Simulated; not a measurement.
# TeRb2Cl6, a composed functional: a self-consistent calculation at fixed positions

Program: an electronic-structure code (development build), plane waves with its own PAW datasets. The cell matches entry 1010190 of the Crystallography Open Database, at 0.992 times its volume per atom.

## Input

Lengths are in Å, energies in eV and positions fractional. Keys for the starting density, mixing and convergence are left out.

```yaml
crystal:
  lattice:
    - [0.0, 5.1027025, 5.1027025]
    - [5.1027025, 0.0, 5.1027025]
    - [5.1027025, 5.1027025, 0.0]
  atoms:
    - { symbol: Te, position: [0.0, 0.0, 0.0] }
    - { symbol: Rb, position: [0.25, 0.25, 0.25] }
    - { symbol: Rb, position: [0.75, 0.75, 0.75] }
    - { symbol: Cl, position: [0.755, 0.245, 0.245] }
    - { symbol: Cl, position: [0.245, 0.755, 0.245] }
    - { symbol: Cl, position: [0.245, 0.755, 0.755] }
    - { symbol: Cl, position: [0.755, 0.245, 0.755] }
    - { symbol: Cl, position: [0.245, 0.245, 0.755] }
    - { symbol: Cl, position: [0.755, 0.755, 0.245] }
kpoints:
  mp_grid: { grid: [3, 3, 3], shift: [0.0, 0.0, 0.0] }
magnetization:
  spin_polarized: false
scf:
  occupations: { method: cold, width: 0.0916 }
  lower_state_search: "off"
hamiltonian:
  pseudopotentials: { kind: paw }
  xc: { exchange: r2scan, correlation: pbesol }
basis:
  ecutwfc: 500
```

## Result

- Free energy: -20106.1091 eV per cell, -2234.0121 eV per atom (its zero depends on the PAW datasets)
- Energy extrapolated to zero smearing: -20106.1091 eV per cell
- Valence electrons: 76
- k-points at the start of the run: 4
- Spin: not polarised

Electrons near each atom are the smooth valence density's integral over a sphere (radii in Å: Te 1.40, Rb 1.40, Cl 1.28). The spheres may overlap, only waves up to 11 Å⁻¹ are summed, and the values aren't ionic charges.

| Atom | Electrons |
|---|---|
| Te 1 | 13.88 |
| Rb 2 | 7.45 |
| Rb 3 | 7.45 |
| Cl 4 | 6.25 |
| Cl 5 | 6.25 |
| Cl 6 | 6.25 |
| Cl 7 | 6.25 |
| Cl 8 | 6.25 |
| Cl 9 | 6.25 |

Long-wave Fourier components of the smooth valence density, as its integral over the cell times exp(-iG·r), in electrons:

| h k l | d, Å | Re | Im |
|---|---|---|---|
| 0 0 1 | 5.892 | 14.4 | 0.00 |
| 0 1 0 | 5.892 | 14.4 | 0.00 |
| 1 0 0 | 5.892 | 14.4 | 0.00 |
| 1 1 1 | 5.892 | 14.4 | 0.00 |
| 0 1 1 | 5.103 | 10.7 | 0.00 |
| 1 0 1 | 5.103 | 10.7 | 0.00 |
| 1 1 0 | 5.103 | 10.7 | 0.00 |
| 1 2 1 | 3.608 | 11.9 | 0.00 |
| 2 1 1 | 3.608 | 11.9 | 0.00 |
| 0 1 -1 | 3.608 | 11.9 | 0.00 |
| 1 0 -1 | 3.608 | 11.9 | 0.00 |
| 1 1 2 | 3.608 | 11.9 | 0.00 |
| 1 -1 0 | 3.608 | 11.9 | 0.00 |
| 0 1 2 | 3.077 | 9.13 | 0.00 |

This state isn't known to be the ground state.
